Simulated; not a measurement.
# O3LaV, a composed functional: a self-consistent calculation at fixed positions

Program: an electronic-structure code (development build), plane waves with its own PAW datasets. The cell matches entry 4124856 of the Crystallography Open Database, at 1.033 times its volume per atom.

## Input

Lengths are in Å, energies in eV and positions fractional. Keys for the starting density, mixing and convergence are left out.

```yaml
crystal:
  lattice:
    - [3.952411, 0.0, 0.0]
    - [0.0, 3.952411, 0.0]
    - [0.0, 0.0, 3.952411]
  atoms:
    - { symbol: O, position: [0.5, 0.5, 0.0] }
    - { symbol: O, position: [0.0, 0.5, 0.5] }
    - { symbol: O, position: [0.5, 0.0, 0.5] }
    - { symbol: La, position: [0.0, 0.0, 0.0] }
    - { symbol: V, position: [0.5, 0.5, 0.5] }
kpoints:
  mp_grid: { grid: [5, 5, 5], shift: [0.5, 0.5, 0.5] }
magnetization:
  spin_polarized: false
scf:
  occupations: { method: fermi_dirac }
  lower_state_search: "off"
hamiltonian:
  pseudopotentials: { kind: paw }
  xc: { exchange: r2scan, correlation: pbesol }
basis:
  ecutwfc: 500
```

## Result

- Free energy: -10913.3620 eV per cell, -2182.6724 eV per atom (its zero depends on the PAW datasets)
- Energy extrapolated to zero smearing: -10913.2877 eV per cell
- Valence electrons: 42
- k-points at the start of the run: 10
- Spin: not polarised

Electrons near each atom are the smooth valence density's integral over a sphere (radii in Å: O 0.95, La 1.40, V 1.40). The spheres may overlap, only waves up to 11 Å⁻¹ are summed, and the values aren't ionic charges.

| Atom | Electrons |
|---|---|
| O 1 | 5.76 |
| O 2 | 5.76 |
| O 3 | 5.76 |
| La 4 | 8.05 |
| V 5 | 13.11 |

Long-wave Fourier components of the smooth valence density, as the integral over the cell of the density times exp(-iG·r), in electrons:

| h k l | d, Å | Re | Im |
|---|---|---|---|
| 0 0 1 | 3.952 | -9.12 | 0.00 |
| 0 1 0 | 3.952 | -9.12 | 0.00 |
| 1 0 0 | 3.952 | -9.12 | 0.00 |
| 0 1 1 | 2.795 | 7.01 | 0.00 |
| 0 1 -1 | 2.795 | 7.01 | 0.00 |
| 1 0 1 | 2.795 | 7.01 | 0.00 |
| 1 0 -1 | 2.795 | 7.01 | 0.00 |
| 1 1 0 | 2.795 | 7.01 | 0.00 |
| 1 -1 0 | 2.795 | 7.01 | 0.00 |
| 1 1 1 | 2.282 | 6.46 | 0.00 |
| 1 1 -1 | 2.282 | 6.46 | 0.00 |
| 1 -1 1 | 2.282 | 6.46 | 0.00 |
| 1 -1 -1 | 2.282 | 6.46 | 0.00 |
| 0 0 2 | 1.976 | 15.9 | 0.00 |

This state isn't known to be the ground state.
